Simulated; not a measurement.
# Sb3Ti2Hg, PBEsol: a self-consistent calculation at fixed positions

Program: an electronic-structure code (development build), plane waves with its own PAW datasets. The cell is a known structure type with other elements put in, then strained and with its atoms displaced. It was generated, and needn't be a real material.

## Input

Lengths are in Å, energies in eV and positions fractional. Keys for the starting density, mixing and convergence are left out.

```yaml
crystal:
  lattice:
    - [4.117724, -0.030634, -0.008709]
    - [-0.030634, 4.102889, -0.003336]
    - [-0.019186, -0.00735, 9.095375]
  atoms:
    - { symbol: Sb, position: [0.993476, 0.524639, 0.4131] }
    - { symbol: Sb, position: [0.497498, 0.000787, 0.614263] }
    - { symbol: Ti, position: [0.021347, 0.539469, 0.71271] }
    - { symbol: Ti, position: [0.502945, 0.994309, 0.28119] }
    - { symbol: Sb, position: [0.522277, 0.534791, 0.969065] }
    - { symbol: Hg, position: [0.971544, 0.987556, 0.986905] }
kpoints:
  mp_grid: { grid: [5, 5, 2], shift: [0.0, 0.0, 0.0] }
magnetization:
  spin_polarized: false
scf:
  occupations: { method: fermi_dirac, width: 0.0353 }
  lower_state_search: "off"
hamiltonian:
  pseudopotentials: { kind: paw }
  xc: pbesol
basis:
  ecutwfc: 420
```

## Result

- Free energy: -37839.9315 eV per cell, -6306.6552 eV per atom (its zero depends on the PAW datasets)
- Energy extrapolated to zero smearing: -37839.9176 eV per cell
- Valence electrons: 89
- k-points at the start of the run: 26
- Spin: not polarised

Electrons near each atom are the smooth valence density's integral over a sphere (radii in Å: Sb 1.40, Ti 1.40, Hg 1.40). The spheres may overlap, only waves up to 11 Å⁻¹ are summed, and the values aren't ionic charges.

| Atom | Electrons |
|---|---|
| Sb 1 | 13.07 |
| Sb 2 | 13.07 |
| Ti 3 | 10.65 |
| Ti 4 | 10.43 |
| Sb 5 | 13.11 |
| Hg 6 | 18.67 |

Long-wave Fourier components of the smooth valence density, as its integral over the cell times exp(-iG·r), in electrons:

| h k l | d, Å | Re | Im |
|---|---|---|---|
| 0 0 1 | 9.095 | 5.22 | 6.10 |
| 0 0 2 | 4.548 | 16.5 | 5.16 |
| 1 0 0 | 4.117 | 4.20 | 3.51 |
| 0 1 0 | 4.103 | 4.86 | 7.76 |
| 1 0 -1 | 3.757 | 1.75 | 0.77 |
| 1 0 1 | 3.745 | 3.96 | 7.23 |
| 0 1 -1 | 3.742 | 7.08 | 6.15 |
| 0 1 1 | 3.737 | 4.32 | -3.23 |
| 1 0 -2 | 3.059 | 9.05 | -5.09 |
| 0 1 -2 | 3.049 | 2.50 | 13.5 |
| 1 0 2 | 3.046 | 5.39 | 13.6 |
| 0 1 2 | 3.044 | -0.41 | -10.4 |
| 0 0 3 | 3.032 | 33.9 | 7.00 |
| 1 -1 0 | 2.928 | -10.5 | -0.37 |

This state isn't known to be the ground state.
